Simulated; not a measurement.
# SeHg, r2SCAN with spin-orbit coupling: a self-consistent calculation at fixed positions

Program: an electronic-structure code (development build), plane waves with its own PAW datasets. The cell is a known structure type with other elements put in, at an estimated volume. It was generated, and needn't be a real material.

## Input

Lengths are in Å, energies in eV and positions fractional. Keys for the starting density, mixing and convergence are left out.

```yaml
crystal:
  lattice:
    - [0.0, 2.772908, 2.772908]
    - [2.772908, 0.0, 2.772908]
    - [2.772908, 2.772908, 0.0]
  atoms:
    - { symbol: Se, position: [0.5, 0.5, 0.5] }
    - { symbol: Hg, position: [0.0, 0.0, 0.0] }
kpoints:
  mp_grid: { grid: [6, 6, 6], shift: [0.0, 0.0, 0.0] }
magnetization:
  noncollinear: true
  spin_orbit: true
scf:
  occupations: { method: gaussian, width: 0.0317 }
hamiltonian:
  pseudopotentials: { kind: paw_fr }
  xc: r2scan
basis:
  ecutwfc: 500
```

## Result

- Free energy: -19277.8802 eV per cell, -9638.9401 eV per atom (its zero depends on the PAW datasets)
- Energy extrapolated to zero smearing: -19277.8798 eV per cell
- Valence electrons: 36
- k-points at the start of the run: 16
- Spin: spinor wavefunctions, with every site's spin moment under 0.01 μB

Electrons near each atom are the smooth valence density's integral over a sphere (radii in Å: Se 1.40, Hg 1.40). The spheres may overlap, only waves up to 11 Å⁻¹ are summed, and the values aren't ionic charges.

| Atom | Electrons |
|---|---|
| Se 1 | 15.03 |
| Hg 2 | 18.60 |

Long-wave Fourier components of the smooth valence density, as its integral over the cell times exp(-iG·r), in electrons:

| h k l | d, Å | Re | Im |
|---|---|---|---|
| 0 0 1 | 3.202 | 1.82 | 0.00 |
| 0 1 0 | 3.202 | 1.82 | 0.00 |
| 1 0 0 | 3.202 | 1.82 | 0.00 |
| 1 1 1 | 3.202 | 1.82 | 0.00 |
| 0 1 1 | 2.773 | 22.0 | 0.00 |
| 1 0 1 | 2.773 | 22.0 | 0.00 |
| 1 1 0 | 2.773 | 22.0 | 0.00 |
| 0 1 -1 | 1.961 | 15.1 | 0.00 |
| 1 0 -1 | 1.961 | 15.1 | 0.00 |
| 1 1 2 | 1.961 | 15.1 | 0.00 |
| 1 2 1 | 1.961 | 15.1 | 0.00 |
| 1 -1 0 | 1.961 | 15.1 | 0.00 |
| 2 1 1 | 1.961 | 15.1 | 0.00 |
| 0 1 2 | 1.672 | -0.81 | 0.00 |

This state isn't known to be the ground state.
